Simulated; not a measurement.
# I2Ca6Hg2, PBE: a self-consistent calculation at fixed positions

Program: an electronic-structure code (development build), plane waves with its own PAW datasets. The cell is a known structure type with other elements put in, at an estimated volume. It was generated, and needn't be a real material.

## Input

Lengths are in Å, energies in eV and positions fractional. Keys for the starting density, mixing and convergence are left out.

```yaml
crystal:
  lattice:
    - [3.470828, 6.011646, 0.0]
    - [-3.470828, 6.011646, 0.0]
    - [0.0, 0.0, 6.553055]
  atoms:
    - { symbol: I, position: [0.3333, 0.3334, 0.25] }
    - { symbol: I, position: [0.6666, 0.6667, 0.75] }
    - { symbol: Ca, position: [0.33, 0.67, 0.0] }
    - { symbol: Ca, position: [0.33, 0.0, 0.5] }
    - { symbol: Ca, position: [0.0, 0.33, 0.0] }
    - { symbol: Ca, position: [0.67, 0.33, 0.5] }
    - { symbol: Ca, position: [0.67, 0.0, 0.0] }
    - { symbol: Ca, position: [0.0, 0.67, 0.5] }
    - { symbol: Hg, position: [0.0, 0.0, 0.25] }
    - { symbol: Hg, position: [0.0, 0.0, 0.75] }
kpoints:
  mp_grid: { grid: [3, 3, 3], shift: [0.0, 0.0, 0.5] }
magnetization:
  spin_polarized: false
scf:
  occupations: { method: fermi_dirac }
  lower_state_search: "off"
hamiltonian:
  pseudopotentials: { kind: paw }
  xc: pbe
basis:
  ecutwfc: 420
```

## Result

- Free energy: -53555.3465 eV per cell, -5355.5346 eV per atom (its zero depends on the PAW datasets)
- Energy extrapolated to zero smearing: -53555.2379 eV per cell
- Valence electrons: 134
- k-points at the start of the run: 10
- Spin: not polarised

Electrons near each atom are the smooth valence density's integral over a sphere (radii in Å: I 1.40, Ca 1.40, Hg 1.40). The spheres may overlap, only waves up to 11 Å⁻¹ are summed, and the values aren't ionic charges.

| Atom | Electrons |
|---|---|
| I 1 | 15.38 |
| I 2 | 15.38 |
| Ca 3 | 8.63 |
| Ca 4 | 8.62 |
| Ca 5 | 8.62 |
| Ca 6 | 8.63 |
| Ca 7 | 8.62 |
| Ca 8 | 8.62 |
| Hg 9 | 18.86 |
| Hg 10 | 18.86 |

Long-wave Fourier components of the smooth valence density, as its integral over the cell times exp(-iG·r), in electrons:

| h k l | d, Å | Re | Im |
|---|---|---|---|
| 0 1 0 | 6.012 | 21.4 | 0.00 |
| 1 0 0 | 6.012 | 21.4 | 0.00 |
| 1 1 0 | 6.012 | 21.4 | 0.00 |
| 0 1 1 | 4.430 | -22.4 | 0.01 |
| 0 1 -1 | 4.430 | 22.4 | -0.01 |
| 1 0 1 | 4.430 | -22.4 | -0.01 |
| 1 0 -1 | 4.430 | 22.4 | 0.01 |
| 1 1 1 | 4.430 | 22.5 | 0.00 |
| 1 1 -1 | 4.430 | -22.5 | 0.00 |
| 1 -1 0 | 3.471 | 31.7 | 0.01 |
| 1 2 0 | 3.471 | 31.7 | -0.01 |
| 2 1 0 | 3.471 | 31.7 | 0.01 |
| 0 0 2 | 3.276 | -12.7 | 0.00 |
| 1 -1 1 | 3.067 | 0.00 | 29.6 |

This state isn't known to be the ground state.
